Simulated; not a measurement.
# Se4Ga2Cd, r2SCAN: a self-consistent calculation at fixed positions

Program: an electronic-structure code (development build), plane waves with its own PAW datasets. The cell is a slab in vacuum. It was generated, and needn't be a real material.

## Input

Lengths are in Å, energies in eV and positions fractional. Keys for the starting density, mixing and convergence are left out.

```yaml
crystal:
  lattice:
    - [6.743115, 0.0, 0.0]
    - [2.33477, 5.131095, 0.0]
    - [0.0, 0.0, 21.80590037]
  atoms:
    - { symbol: Se, position: [0.777716, 0.336101, 0.38980275] }
    - { symbol: Se, position: [0.614684, 0.387047, 0.55338126] }
    - { symbol: Se, position: [0.934265, 0.751006, 0.49251931] }
    - { symbol: Se, position: [0.385152, 0.077055, 0.42060287] }
    - { symbol: Ga, position: [0.881696, 0.554033, 0.61019725] }
    - { symbol: Ga, position: [0.012331, 0.466895, 0.42694455] }
    - { symbol: Cd, position: [0.32455, 0.816134, 0.53551355] }
kpoints:
  mp_grid: { grid: [3, 4, 1], shift: [0.5, 0.0, 0.0] }
magnetization:
  spin_polarized: false
scf:
  occupations: { method: gaussian, width: 0.0369 }
  lower_state_search: "off"
hamiltonian:
  pseudopotentials: { kind: paw }
  xc: r2scan
efield:
  axis: 3
  dipole_correction: true
  amplitude: -0.074
basis:
  ecutwfc: 500
```

## Result

- Free energy: -37758.7441 eV per cell, -5394.1063 eV per atom (its zero depends on the PAW datasets)
- Energy extrapolated to zero smearing: -37758.7411 eV per cell
- Valence electrons: 110
- k-points at the start of the run: 7
- Spin: not polarised

Electrons near each atom are the smooth valence density's integral over a sphere (radii in Å: Se 1.40, Ga 1.40, Cd 1.40). The spheres may overlap, only waves up to 11 Å⁻¹ are summed, and the values aren't ionic charges.

| Atom | Electrons |
|---|---|
| Se 1 | 14.90 |
| Se 2 | 14.95 |
| Se 3 | 15.22 |
| Se 4 | 14.71 |
| Ga 5 | 11.56 |
| Ga 6 | 12.56 |
| Cd 7 | 18.59 |

Long-wave Fourier components of the smooth valence density, as its integral over the cell times exp(-iG·r), in electrons:

| h k l | d, Å | Re | Im |
|---|---|---|---|
| 0 0 1 | 21.806 | -97.7 | -6.38 |
| 0 0 2 | 10.903 | 66.0 | 9.38 |
| 0 0 3 | 7.269 | -27.6 | -7.16 |
| 1 0 0 | 6.138 | 5.97 | 11.2 |
| 1 0 1 | 5.908 | -4.58 | -9.17 |
| 1 0 -1 | 5.908 | -4.09 | -5.07 |
| 0 0 4 | 5.452 | -4.25 | 0.15 |
| 1 0 2 | 5.348 | 1.57 | 2.88 |
| 1 0 -2 | 5.348 | -0.45 | -8.10 |
| 0 1 0 | 5.131 | -20.0 | 3.50 |
| 1 1 0 | 5.115 | -4.94 | -18.7 |
| 0 1 1 | 4.995 | 2.00 | -11.7 |
| 0 1 -1 | 4.995 | 29.5 | -1.22 |
| 1 1 1 | 4.980 | 1.46 | 19.9 |

This state isn't known to be the ground state.
